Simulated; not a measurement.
# As2Ta6, PBE: a self-consistent calculation at fixed positions

Program: an electronic-structure code (development build), plane waves with its own PAW datasets. The cell is a known structure type with other elements put in, at an estimated volume. It was generated, and needn't be a real material.

## Input

Lengths are in Å, energies in eV and positions fractional. Keys for the starting density, mixing and convergence are left out.

```yaml
crystal:
  lattice:
    - [4.638838, 0.0, 0.0]
    - [-2.319419, 4.017354, 0.0]
    - [0.0, 0.0, 8.104166]
  atoms:
    - { symbol: As, position: [0.3333, 0.6667, 0.25] }
    - { symbol: As, position: [0.6666, 0.3333, 0.75] }
    - { symbol: Ta, position: [0.0, 0.0, 0.25] }
    - { symbol: Ta, position: [0.0, 0.0, 0.75] }
    - { symbol: Ta, position: [0.3333, 0.6667, 0.5833] }
    - { symbol: Ta, position: [0.6666, 0.3333, 0.0833] }
    - { symbol: Ta, position: [0.3333, 0.6667, 0.9167] }
    - { symbol: Ta, position: [0.6667, 0.3334, 0.4167] }
kpoints:
  mp_grid: { grid: [5, 5, 3], shift: [0.0, 0.0, 0.5] }
magnetization:
  spin_polarized: false
scf:
  occupations: { method: methfessel_paxton, width: 0.0374 }
  lower_state_search: "off"
hamiltonian:
  pseudopotentials: { kind: paw }
  xc: pbe
basis:
  ecutwfc: 420
```

## Result

- Free energy: -69304.2121 eV per cell, -8663.0265 eV per atom (its zero depends on the PAW datasets)
- Energy extrapolated to zero smearing: -69304.2116 eV per cell
- Valence electrons: 108
- k-points at the start of the run: 38
- Spin: not polarised

Electrons near each atom are the smooth valence density's integral over a sphere (radii in Å: As 1.40, Ta 1.40). The spheres may overlap, only waves up to 11 Å⁻¹ are summed, and the values aren't ionic charges.

| Atom | Electrons |
|---|---|
| As 1 | 14.43 |
| As 2 | 14.43 |
| Ta 3 | 11.18 |
| Ta 4 | 11.18 |
| Ta 5 | 11.25 |
| Ta 6 | 11.25 |
| Ta 7 | 11.25 |
| Ta 8 | 11.25 |

Long-wave Fourier components of the smooth valence density, as its integral over the cell times exp(-iG·r), in electrons:

| h k l | d, Å | Re | Im |
|---|---|---|---|
| 0 0 2 | 4.052 | -23.5 | 0.00 |
| 0 1 0 | 4.017 | -11.7 | 0.00 |
| 1 0 0 | 4.017 | -11.7 | -0.01 |
| 1 -1 0 | 4.017 | -11.8 | -0.01 |
| 0 1 1 | 3.599 | 5.50 | 0.00 |
| 0 1 -1 | 3.599 | -5.50 | 0.00 |
| 1 0 1 | 3.599 | -5.50 | -0.01 |
| 1 0 -1 | 3.599 | 5.49 | 0.00 |
| 1 -1 1 | 3.599 | 5.50 | 0.00 |
| 1 -1 -1 | 3.599 | -5.50 | 0.00 |
| 0 1 2 | 2.853 | -8.66 | 0.00 |
| 0 1 -2 | 2.853 | -8.65 | 0.00 |
| 1 0 2 | 2.853 | -8.65 | 0.01 |
| 1 0 -2 | 2.853 | -8.65 | 0.00 |

This state isn't known to be the ground state.
